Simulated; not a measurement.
# Mn2Br4, PBE: a self-consistent calculation at fixed positions

Program: an electronic-structure code (development build), plane waves with its own PAW datasets. The cell is a crystal's, with a point defect. It was generated, and needn't be a real material.

## Input

Lengths are in Å, energies in eV and positions fractional. Keys for the starting density, mixing and convergence are left out.

```yaml
crystal:
  lattice:
    - [6.026833, 3.510785, 0.237286]
    - [-1.945274, 3.400505, 0.04676]
    - [0.154365, 0.176616, 6.069975]
  atoms:
    - { symbol: Mn, position: [0.000737, 0.010929, 0.99841], spin: 4.5 }
    - { symbol: Br, position: [0.493276, 0.480223, 0.002958] }
    - { symbol: Br, position: [0.161496, 0.482754, 0.260565] }
    - { symbol: Br, position: [0.660455, 0.006453, 0.238638] }
    - { symbol: Mn, position: [0.327359, 0.983431, 0.741188], spin: -4.5 }
    - { symbol: Br, position: [0.836126, 0.5162, 0.745655] }
kpoints:
  mp_grid: { grid: [3, 5, 3], shift: [0.0, 0.5, 0.0] }
magnetization:
  spin_polarized: true
  magnetic_field: 98.7
scf:
  occupations: { method: gaussian, width: 0.0295 }
hamiltonian:
  pseudopotentials: { kind: paw }
  xc: pbe
total_charge: 1
basis:
  ecutwfc: 420
```

## Result

- Free energy: -18934.2389 eV per cell, -3155.7065 eV per atom (its zero depends on the PAW datasets)
- Energy extrapolated to zero smearing: -18934.2381 eV per cell
- Valence electrons: 57
- k-points at the start of the run: 23
- Spin: collinear
- Total spin moment of the cell: about 0.3 μB

Electrons near each atom are the smooth valence density's integral over a sphere (radii in Å: Mn 1.40, Br 1.40). The spheres may overlap, only waves up to 11 Å⁻¹ are summed, and the values aren't ionic charges. The spin moments are the program's own, from other spheres that don't overlap.

| Atom | Electrons | Spin moment, μB |
|---|---|---|
| Mn 1 | 13.69 | 4.19 |
| Br 2 | 5.95 | 0.15 |
| Br 3 | 5.93 | 0.08 |
| Br 4 | 6.00 | 0.18 |
| Mn 5 | 13.55 | -4.37 |
| Br 6 | 5.90 | 0.07 |

Long-wave Fourier components of the smooth valence density, as its integral over the cell times exp(-iG·r), in electrons:

| h k l | d, Å | Re | Im |
|---|---|---|---|
| 1 0 0 | 6.961 | 4.51 | -7.21 |
| 0 0 1 | 6.058 | 18.0 | 7.63 |
| 1 0 1 | 4.738 | 14.4 | -2.37 |
| 1 0 -1 | 4.418 | 0.65 | 3.64 |
| 0 1 0 | 3.917 | 15.2 | -0.28 |
| 2 0 0 | 3.481 | 3.50 | 6.07 |
| 1 1 0 | 3.423 | 4.31 | -7.42 |
| 1 -1 0 | 3.404 | 3.29 | -5.77 |
| 0 1 1 | 3.326 | 5.63 | 6.36 |
| 0 1 -1 | 3.254 | 9.50 | -8.68 |
| 2 0 1 | 3.114 | -2.98 | -4.87 |
| 1 1 1 | 3.054 | 30.0 | -1.96 |
| 0 0 2 | 3.029 | -5.68 | -0.88 |
| 1 -1 1 | 2.985 | 29.0 | -3.03 |

This state isn't known to be the ground state.
